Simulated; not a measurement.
# Cu2Ir4S8, PBE +U: a self-consistent calculation at fixed positions

Program: an electronic-structure code (development build), plane waves with its own PAW datasets. The cell is a crystal's, with a point defect. It was generated, and needn't be a real material.

## Input

Lengths are in Å, energies in eV and positions fractional. Keys for the starting density, mixing and convergence are left out.

```yaml
crystal:
  lattice:
    - [-0.029539, 4.962192, 5.249163]
    - [4.747503, 0.008784, 5.21084]
    - [4.735951, 4.912317, 0.020336]
  symmetry: { detect: false, time_reversal: true }
  atoms:
    - { symbol: Cu, position: [0.017488, 0.974408, 0.985279], spin: 1.0 }
    - { symbol: Cu, position: [0.202196, 0.269895, 0.259111], spin: 1.0 }
    - { symbol: Ir, position: [0.597731, 0.666581, 0.588773], spin: 1.0 }
    - { symbol: S, position: [0.134227, 0.680084, 0.573165] }
    - { symbol: Ir, position: [0.640337, 0.612635, 0.090629], spin: 1.0 }
    - { symbol: Ir, position: [0.651487, 0.146298, 0.591435], spin: 1.0 }
    - { symbol: S, position: [0.398384, 0.386578, 0.391838] }
    - { symbol: S, position: [0.401146, 0.914218, 0.838801] }
    - { symbol: Ir, position: [0.397897, 0.384265, 0.848508], spin: 1.0 }
    - { symbol: S, position: [0.915848, 0.373298, 0.87173] }
    - { symbol: S, position: [0.850704, 0.376427, 0.383318] }
    - { symbol: S, position: [0.902195, 0.871788, 0.859787] }
    - { symbol: S, position: [0.34647, 0.882963, 0.393478] }
    - { symbol: S, position: [0.856071, 0.847327, 0.437713] }
kpoints:
  mp_grid: { grid: [3, 3, 3], shift: [0.5, 0.5, 0.0] }
magnetization:
  spin_polarized: true
scf:
  occupations: { method: fermi_dirac }
  lower_state_search: "off"
hamiltonian:
  pseudopotentials: { kind: paw }
  xc: pbe
  hubbard:
    projectors: all-electron-ortho-atomic
    sites:
      - { l: d, u_eff: 4.76, site: 0 }
      - { l: d, u_eff: 4.76, site: 1 }
      - { l: d, u_eff: 2.02, site: 2 }
      - { l: d, u_eff: 2.02, site: 4 }
      - { l: d, u_eff: 2.02, site: 5 }
      - { l: d, u_eff: 2.02, site: 8 }
basis:
  ecutwfc: 420
```

## Result

- Free energy: -68196.6818 eV per cell, -4871.1916 eV per atom (its zero depends on the PAW datasets)
- Energy extrapolated to zero smearing: -68196.6031 eV per cell
- Valence electrons: 154
- k-points at the start of the run: 14
- Spin: collinear
- Total spin moment of the cell: about 1.1 μB

Electrons near each atom are the smooth valence density's integral over a sphere (radii in Å: Cu 1.40, Ir 1.40, S 1.32). The spheres may overlap, only waves up to 11 Å⁻¹ are summed, and the values aren't ionic charges. The spin moments are the program's own, from other spheres that don't overlap.

| Atom | Electrons | Spin moment, μB |
|---|---|---|
| Cu 1 | 19.02 | 0.00 |
| Cu 2 | 19.05 | 0.02 |
| Ir 3 | 16.24 | 0.03 |
| S 4 | 5.59 | -0.01 |
| Ir 5 | 15.98 | 0.00 |
| Ir 6 | 16.56 | 0.07 |
| S 7 | 5.48 | 0.00 |
| S 8 | 5.45 | 0.01 |
| Ir 9 | 16.00 | 0.73 |
| S 10 | 5.39 | 0.01 |
| S 11 | 5.80 | 0.00 |
| S 12 | 5.59 | 0.00 |
| S 13 | 5.61 | 0.00 |
| S 14 | 5.72 | -0.01 |

Long-wave Fourier components of the smooth valence density, as its integral over the cell times exp(-iG·r), in electrons:

| h k l | d, Å | Re | Im |
|---|---|---|---|
| 1 0 0 | 5.771 | -12.2 | 3.83 |
| 1 1 1 | 5.723 | -8.44 | 11.7 |
| 0 1 0 | 5.715 | -3.96 | -6.53 |
| 0 0 1 | 5.695 | 2.09 | 6.03 |
| 1 1 0 | 5.220 | 6.14 | -3.24 |
| 1 0 1 | 4.933 | 5.77 | -22.5 |
| 0 1 1 | 4.756 | -5.17 | 6.89 |
| 2 1 1 | 3.606 | 46.8 | 1.70 |
| 0 1 -1 | 3.564 | 13.8 | -2.74 |
| 1 0 -1 | 3.522 | 30.6 | 3.75 |
| 1 2 1 | 3.509 | 29.9 | 10.6 |
| 1 -1 0 | 3.438 | 44.1 | 1.94 |
| 1 1 2 | 3.409 | 16.3 | -1.41 |
| 2 1 0 | 3.118 | 17.2 | 15.8 |

This state isn't known to be the ground state.
